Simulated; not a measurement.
# Mn4Bi4, PBEsol: a self-consistent calculation at fixed positions

Program: an electronic-structure code (development build), plane waves with its own PAW datasets. The cell is strained, with displaced atoms. It was generated, and needn't be a real material.

## Input

Lengths are in Å, energies in eV and positions fractional. Keys for the starting density, mixing and convergence are left out.

```yaml
crystal:
  lattice:
    - [6.353362, 3.418938, 0.092185]
    - [-2.218365, 3.593143, -0.042714]
    - [0.095998, -0.014773, 5.814719]
  atoms:
    - { symbol: Mn, position: [0.995385, 0.002048, 0.011984] }
    - { symbol: Mn, position: [0.505981, 0.507671, 0.00302] }
    - { symbol: Mn, position: [0.004058, 0.981617, 0.499033] }
    - { symbol: Mn, position: [0.506232, 0.502794, 0.501149] }
    - { symbol: Bi, position: [0.158959, 0.491523, 0.259446] }
    - { symbol: Bi, position: [0.663553, 0.005816, 0.253291] }
    - { symbol: Bi, position: [0.337189, 0.012307, 0.73768] }
    - { symbol: Bi, position: [0.838564, 0.501605, 0.761076] }
kpoints:
  mp_grid: { grid: [3, 4, 3], shift: [0.0, 0.5, 0.5] }
magnetization:
  spin_polarized: false
scf:
  occupations: { method: fermi_dirac }
  lower_state_search: "off"
hamiltonian:
  pseudopotentials: { kind: paw }
  xc: pbesol
basis:
  ecutwfc: 420
```

## Result

- Free energy: -64436.7114 eV per cell, -8054.5889 eV per atom (its zero depends on the PAW datasets)
- Energy extrapolated to zero smearing: -64436.3602 eV per cell
- Valence electrons: 120
- k-points at the start of the run: 18
- Spin: not polarised

Electrons near each atom are the smooth valence density's integral over a sphere (radii in Å: Mn 1.40, Bi 1.40). The spheres may overlap, only waves up to 11 Å⁻¹ are summed, and the values aren't ionic charges.

| Atom | Electrons |
|---|---|
| Mn 1 | 14.35 |
| Mn 2 | 14.31 |
| Mn 3 | 14.37 |
| Mn 4 | 14.36 |
| Bi 5 | 12.91 |
| Bi 6 | 12.93 |
| Bi 7 | 12.89 |
| Bi 8 | 12.91 |

Long-wave Fourier components of the smooth valence density, as the integral over the cell of the density times exp(-iG·r), in electrons:

| h k l | d, Å | Re | Im |
|---|---|---|---|
| 1 0 0 | 7.200 | 0.43 | 1.26 |
| 0 0 1 | 5.812 | -1.13 | -1.30 |
| 1 0 1 | 4.579 | 0.84 | 1.36 |
| 1 0 -1 | 4.469 | 0.32 | 3.44 |
| 0 1 0 | 4.215 | -0.08 | 0.41 |
| 1 -1 0 | 3.735 | 27.2 | -1.69 |
| 2 0 0 | 3.600 | 29.2 | -1.78 |
| 1 1 0 | 3.547 | 25.2 | -0.13 |
| 0 1 -1 | 3.444 | -0.72 | -0.16 |
| 0 1 1 | 3.381 | -1.09 | -1.85 |
| 1 -1 1 | 3.186 | 29.2 | 1.44 |
| 1 -1 -1 | 3.100 | -27.7 | 2.24 |
| 2 0 1 | 3.095 | -28.7 | 0.59 |
| 1 1 -1 | 3.034 | -26.1 | -0.21 |

This state isn't known to be the ground state. Spin polarisation was switched off, and a magnetic state may lie much lower.
